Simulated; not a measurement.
# Hg2O6Sc, a composed functional: a self-consistent calculation at fixed positions

Program: an electronic-structure code (development build), plane waves with its own PAW datasets. The cell is a known structure type with other elements put in, at an estimated volume. It was generated, and needn't be a real material.

## Input

Lengths are in Å, energies in eV and positions fractional. Keys for the starting density, mixing and convergence are left out.

```yaml
crystal:
  lattice:
    - [3.261662, 1.902794, 0.0]
    - [3.261662, -1.902794, 0.0]
    - [0.025687, 0.0, -9.198305]
  atoms:
    - { symbol: Hg, position: [0.631, 0.695, 0.642] }
    - { symbol: Hg, position: [0.305, 0.369, 0.358] }
    - { symbol: O, position: [0.579, 0.749, 0.987] }
    - { symbol: O, position: [0.251, 0.421, 0.013] }
    - { symbol: O, position: [0.659, 0.659, 0.416] }
    - { symbol: O, position: [0.341, 0.341, 0.584] }
    - { symbol: O, position: [0.0, 0.0, 0.803] }
    - { symbol: O, position: [0.0, 0.0, 0.197] }
    - { symbol: Sc, position: [0.0, 0.0, 0.0] }
kpoints:
  mp_grid: { grid: [4, 4, 1], shift: [0, 0, 0] }
magnetization:
  spin_polarized: false
scf:
  occupations: { method: fermi_dirac, width: 0.0726 }
hamiltonian:
  pseudopotentials: { kind: paw }
  xc:
    exchange: pbe
    correlation: pbe
    exx: [{ coeff: 0.353, omega: 1.027 }, { coeff: 0.076 }]
basis:
  ecutwfc: 420
```

## Result

The hybrid ran on the mesh above. Its free energy and density were then corrected to a 6×6×2 mesh, by adding the change that a PBE run showed between the two meshes.

- Free energy: -33154.5701 eV per cell, -3683.8411 eV per atom (its zero depends on the PAW datasets)
- Valence electrons: 87
- k-points at the start of the run: 7
- Spin: not polarised

Electrons near each atom are the smooth valence density's integral over a sphere (radii in Å: Hg 1.40, O 0.95, Sc 1.40). The spheres may overlap, only waves up to 11 Å⁻¹ are summed, and the values aren't ionic charges.

| Atom | Electrons |
|---|---|
| Hg 1 | 18.53 |
| Hg 2 | 18.53 |
| O 3 | 5.49 |
| O 4 | 5.49 |
| O 5 | 5.57 |
| O 6 | 5.57 |
| O 7 | 5.54 |
| O 8 | 5.54 |
| Sc 9 | 11.22 |

Long-wave Fourier components of the smooth valence density, as its integral over the cell times exp(-iG·r), in electrons:

| h k l | d, Å | Re | Im |
|---|---|---|---|
| 0 0 1 | 9.198 | -8.05 | 0.00 |
| 0 0 2 | 4.599 | 8.66 | 0.00 |
| 0 1 0 | 3.287 | -6.53 | 5.28 |
| 1 0 0 | 3.287 | -6.53 | -5.28 |
| 1 1 0 | 3.262 | -4.36 | 0.00 |
| 0 1 1 | 3.097 | 4.60 | 4.42 |
| 1 0 1 | 3.097 | 4.60 | -4.42 |
| 0 1 -1 | 3.094 | 31.2 | -2.88 |
| 1 0 -1 | 3.094 | 31.2 | 2.88 |
| 1 1 1 | 3.077 | 29.8 | 0.00 |
| 1 1 -1 | 3.071 | 1.69 | 0.00 |
| 0 0 3 | 3.066 | 30.0 | 0.00 |
| 0 1 2 | 2.676 | 7.51 | -1.57 |
| 1 0 2 | 2.676 | 7.51 | 1.57 |

This state isn't known to be the ground state.
